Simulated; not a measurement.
# Ce2Cr2Ge6, a composed functional: a self-consistent calculation at fixed positions

Program: an electronic-structure code (development build), plane waves with its own PAW datasets. The cell matches entry 4002000 of the Crystallography Open Database, at 1.006 times its volume per atom.

## Input

Lengths are in Å, energies in eV and positions fractional. Keys for the starting density, mixing and convergence are left out.

```yaml
crystal:
  lattice:
    - [6.161306, 0.0, 0.0]
    - [-3.080653, 5.335851, 0.0]
    - [0.0, 0.0, 5.732719]
  atoms:
    - { symbol: Ce, position: [0.3333, 0.6667, 0.75] }
    - { symbol: Ce, position: [0.6666, 0.3333, 0.25] }
    - { symbol: Cr, position: [0.0, 0.0, 0.0] }
    - { symbol: Cr, position: [0.0, 0.0, 0.5] }
    - { symbol: Ge, position: [0.19308, 0.3862, 0.25] }
    - { symbol: Ge, position: [0.80688, 0.19308, 0.75] }
    - { symbol: Ge, position: [0.6138, 0.80688, 0.25] }
    - { symbol: Ge, position: [0.80692, 0.6138, 0.75] }
    - { symbol: Ge, position: [0.19312, 0.80692, 0.25] }
    - { symbol: Ge, position: [0.3862, 0.19312, 0.75] }
kpoints:
  mp_grid: { grid: [4, 4, 3], shift: [0.0, 0.0, 0.5] }
magnetization:
  spin_polarized: false
scf:
  occupations: { method: cold, width: 0.0875 }
  lower_state_search: "off"
hamiltonian:
  pseudopotentials: { kind: paw }
  xc: { exchange: { slater: 0.63, b88: 0.37 }, correlation: pbe }
basis:
  ecutwfc: 420
```

## Result

- Free energy: -44884.9743 eV per cell, -4488.4974 eV per atom (its zero depends on the PAW datasets)
- Energy extrapolated to zero smearing: -44884.9739 eV per cell
- Valence electrons: 136
- k-points at the start of the run: 20
- Spin: not polarised

Electrons near each atom are the smooth valence density's integral over a sphere (radii in Å: Ce 1.40, Cr 1.40, Ge 1.40). The spheres may overlap, only waves up to 11 Å⁻¹ are summed, and the values aren't ionic charges.

| Atom | Electrons |
|---|---|
| Ce 1 | 9.38 |
| Ce 2 | 9.38 |
| Cr 3 | 13.56 |
| Cr 4 | 13.56 |
| Ge 5 | 13.11 |
| Ge 6 | 13.11 |
| Ge 7 | 13.11 |
| Ge 8 | 13.11 |
| Ge 9 | 13.11 |
| Ge 10 | 13.11 |

Long-wave Fourier components of the smooth valence density, as its integral over the cell times exp(-iG·r), in electrons:

| h k l | d, Å | Re | Im |
|---|---|---|---|
| 0 1 0 | 5.336 | 14.5 | 0.00 |
| 1 0 0 | 5.336 | 14.5 | 0.00 |
| 1 -1 0 | 5.336 | 14.5 | 0.00 |
| 0 1 1 | 3.906 | 15.4 | 0.00 |
| 0 1 -1 | 3.906 | -15.4 | 0.00 |
| 1 0 1 | 3.906 | -15.4 | 0.00 |
| 1 0 -1 | 3.906 | 15.4 | 0.00 |
| 1 -1 1 | 3.906 | 15.4 | 0.00 |
| 1 -1 -1 | 3.906 | -15.4 | 0.00 |
| 1 1 0 | 3.081 | 13.6 | 0.00 |
| 1 -2 0 | 3.081 | 13.6 | 0.00 |
| 2 -1 0 | 3.081 | 13.6 | 0.01 |
| 0 0 2 | 2.866 | -46.4 | 0.00 |
| 0 2 0 | 2.668 | -11.0 | 0.00 |

This state isn't known to be the ground state.
